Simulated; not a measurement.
# LiTa, r2SCAN: a self-consistent calculation at fixed positions

Program: an electronic-structure code (development build), plane waves with its own PAW datasets. The cell is a known structure type with other elements put in, at an estimated volume. It was generated, and needn't be a real material.

## Input

Lengths are in Å, energies in eV and positions fractional. Keys for the starting density, mixing and convergence are left out.

```yaml
crystal:
  lattice:
    - [0.0, 2.299292, 2.299292]
    - [2.299292, 0.0, 2.299292]
    - [2.299292, 2.299292, 0.0]
  atoms:
    - { symbol: Li, position: [0.0, 0.0, 0.0] }
    - { symbol: Ta, position: [0.5, 0.5, 0.5] }
kpoints:
  mp_grid: { grid: [7, 7, 7], shift: [0.0, 0.0, 0.0] }
magnetization:
  spin_polarized: false
scf:
  occupations: { method: gaussian, width: 0.0956 }
  lower_state_search: "off"
hamiltonian:
  pseudopotentials: { kind: paw }
  xc: r2scan
basis:
  ecutwfc: 500
```

## Result

- Free energy: -10145.8897 eV per cell, -5072.9449 eV per atom (its zero depends on the PAW datasets)
- Energy extrapolated to zero smearing: -10145.8850 eV per cell
- Valence electrons: 16
- k-points at the start of the run: 20
- Spin: not polarised

Electrons near each atom are the smooth valence density's integral over a sphere (radii in Å: Li 1.40, Ta 1.40). The spheres may overlap, only waves up to 11 Å⁻¹ are summed, and the values aren't ionic charges.

| Atom | Electrons |
|---|---|
| Li 1 | 4.62 |
| Ta 2 | 11.33 |

Long-wave Fourier components of the smooth valence density, as its integral over the cell times exp(-iG·r), in electrons:

| h k l | d, Å | Re | Im |
|---|---|---|---|
| 0 0 1 | 2.655 | -3.82 | 0.00 |
| 0 1 0 | 2.655 | -3.82 | 0.00 |
| 1 0 0 | 2.655 | -3.82 | 0.00 |
| 1 1 1 | 2.655 | -3.82 | 0.00 |
| 0 1 1 | 2.299 | 6.01 | 0.00 |
| 1 0 1 | 2.299 | 6.01 | 0.00 |
| 1 1 0 | 2.299 | 6.01 | 0.00 |
| 1 2 1 | 1.626 | 3.40 | 0.00 |
| 2 1 1 | 1.626 | 3.40 | 0.00 |
| 0 1 -1 | 1.626 | 3.40 | 0.00 |
| 1 0 -1 | 1.626 | 3.40 | 0.00 |
| 1 1 2 | 1.626 | 3.40 | 0.00 |
| 1 -1 0 | 1.626 | 3.40 | 0.00 |
| 0 0 2 | 1.327 | 1.93 | 0.00 |

This state isn't known to be the ground state.
